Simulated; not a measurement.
# NiO2H2, a composed functional: a self-consistent calculation at fixed positions

Program: an electronic-structure code (development build), plane waves with its own PAW datasets. The cell is strained, with displaced atoms. It was generated, and needn't be a real material.

## Input

Lengths are in Å, energies in eV and positions fractional. Keys for the starting density, mixing and convergence are left out.

```yaml
crystal:
  lattice:
    - [3.244305, -0.003412, 0.013102]
    - [-1.625107, 2.770311, 0.006175]
    - [0.0193, 0.021647, 4.714074]
  atoms:
    - { symbol: Ni, position: [0.024721, 0.001759, 0.026131] }
    - { symbol: O, position: [0.362201, 0.667107, 0.191749] }
    - { symbol: O, position: [0.683862, 0.341907, 0.789696] }
    - { symbol: H, position: [0.325373, 0.675744, 0.453726] }
    - { symbol: H, position: [0.61189, 0.324647, 0.558455] }
kpoints:
  mp_grid: { grid: [6, 6, 4], shift: [0.5, 0.5, 0.0] }
magnetization:
  spin_polarized: false
scf:
  occupations: { method: fermi_dirac }
  lower_state_search: "off"
hamiltonian:
  pseudopotentials: { kind: paw }
  xc: { exchange: b88, correlation: lyp }
basis:
  ecutwfc: 420
```

## Result

- Free energy: -7016.2038 eV per cell, -1403.2408 eV per atom (its zero depends on the PAW datasets)
- Energy extrapolated to zero smearing: -7016.1527 eV per cell
- Valence electrons: 32
- k-points at the start of the run: 72
- Spin: not polarised

Electrons near each atom are the smooth valence density's integral over a sphere (radii in Å: Ni 1.38, O 0.95, H 0.66). The spheres may overlap, only waves up to 11 Å⁻¹ are summed, and the values aren't ionic charges.

| Atom | Electrons |
|---|---|
| Ni 1 | 17.63 |
| O 2 | 5.64 |
| O 3 | 5.66 |
| H 4 | 0.60 |
| H 5 | 0.77 |

Long-wave Fourier components of the smooth valence density, as its integral over the cell times exp(-iG·r), in electrons:

| h k l | d, Å | Re | Im |
|---|---|---|---|
| 0 0 1 | 4.714 | 17.4 | -2.28 |
| 1 -1 0 | 2.802 | 8.83 | -1.54 |
| 1 0 0 | 2.796 | 7.92 | -1.47 |
| 0 1 0 | 2.768 | 8.23 | -0.04 |
| 1 0 1 | 2.417 | 4.48 | -3.16 |
| 1 -1 1 | 2.411 | 17.4 | -3.90 |
| 1 -1 -1 | 2.406 | 4.85 | 1.54 |
| 0 1 1 | 2.397 | 17.3 | -1.99 |
| 1 0 -1 | 2.393 | 17.3 | -0.70 |
| 0 1 -1 | 2.378 | 4.79 | 2.46 |
| 0 0 2 | 2.357 | 5.78 | -4.57 |
| 1 0 2 | 1.813 | 8.28 | -4.49 |
| 1 -1 2 | 1.806 | 12.5 | -4.45 |
| 0 1 2 | 1.803 | 13.2 | -2.76 |

This state isn't known to be the ground state.
